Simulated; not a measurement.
# Sr2Sn4Ag4, RPBE: a self-consistent calculation at fixed positions

Program: an electronic-structure code (development build), plane waves with its own PAW datasets. The cell is strained, with displaced atoms. It was generated, and needn't be a real material.

## Input

Lengths are in Å, energies in eV and positions fractional. Keys for the starting density, mixing and convergence are left out.

```yaml
crystal:
  lattice:
    - [0.050692, 8.835045, 0.119893]
    - [4.64297, 0.025346, -0.055295]
    - [2.403602, 2.146148, -5.790254]
  atoms:
    - { symbol: Sr, position: [0.997431, 0.022005, 0.995506] }
    - { symbol: Sr, position: [0.491966, 0.006471, 0.003038] }
    - { symbol: Sn, position: [0.174145, 0.367304, 0.267248] }
    - { symbol: Sn, position: [0.688228, 0.360709, 0.239108] }
    - { symbol: Sn, position: [0.321981, 0.610234, 0.756133] }
    - { symbol: Sn, position: [0.798879, 0.617433, 0.781582] }
    - { symbol: Ag, position: [0.373774, 0.247884, 0.503566] }
    - { symbol: Ag, position: [0.883219, 0.260443, 0.481892] }
    - { symbol: Ag, position: [0.115396, 0.720662, 0.514523] }
    - { symbol: Ag, position: [0.614705, 0.762169, 0.530801] }
kpoints:
  mp_grid: { grid: [2, 4, 3], shift: [0.5, 0.0, 0.0] }
magnetization:
  spin_polarized: false
scf:
  occupations: { method: fermi_dirac }
  lower_state_search: "off"
hamiltonian:
  pseudopotentials: { kind: paw }
  xc: rpbe
basis:
  ecutwfc: 420
```

## Result

- Free energy: -61628.9160 eV per cell, -6162.8916 eV per atom (its zero depends on the PAW datasets)
- Energy extrapolated to zero smearing: -61628.8568 eV per cell
- Valence electrons: 152
- k-points at the start of the run: 12
- Spin: not polarised

Electrons near each atom are the smooth valence density's integral over a sphere (radii in Å: Sr 1.40, Sn 1.40, Ag 1.40). The spheres may overlap, only waves up to 11 Å⁻¹ are summed, and the values aren't ionic charges.

| Atom | Electrons |
|---|---|
| Sr 1 | 8.04 |
| Sr 2 | 8.05 |
| Sn 3 | 12.48 |
| Sn 4 | 12.46 |
| Sn 5 | 12.45 |
| Sn 6 | 12.46 |
| Ag 7 | 18.21 |
| Ag 8 | 18.24 |
| Ag 9 | 18.19 |
| Ag 10 | 18.27 |

Long-wave Fourier components of the smooth valence density, as its integral over the cell times exp(-iG·r), in electrons:

| h k l | d, Å | Re | Im |
|---|---|---|---|
| 1 0 0 | 8.327 | -0.01 | 0.04 |
| 0 0 1 | 5.790 | -49.1 | 3.18 |
| 1 0 1 | 5.737 | -0.66 | -0.75 |
| 0 1 1 | 4.345 | -21.3 | -0.53 |
| 0 1 0 | 4.273 | -19.1 | -3.49 |
| 2 0 0 | 4.163 | -10.4 | -0.57 |
| 1 0 -1 | 4.148 | -1.43 | 8.54 |
| 2 0 1 | 4.090 | -17.9 | 1.39 |
| 1 1 1 | 4.071 | 4.37 | -5.02 |
| 1 -1 0 | 4.004 | -2.45 | 4.10 |
| 1 -1 -1 | 3.665 | 3.28 | -9.78 |
| 1 1 0 | 3.627 | -4.05 | -1.08 |
| 2 1 1 | 3.218 | -8.27 | 1.34 |
| 2 -1 0 | 3.181 | -8.81 | -0.43 |

This state isn't known to be the ground state.
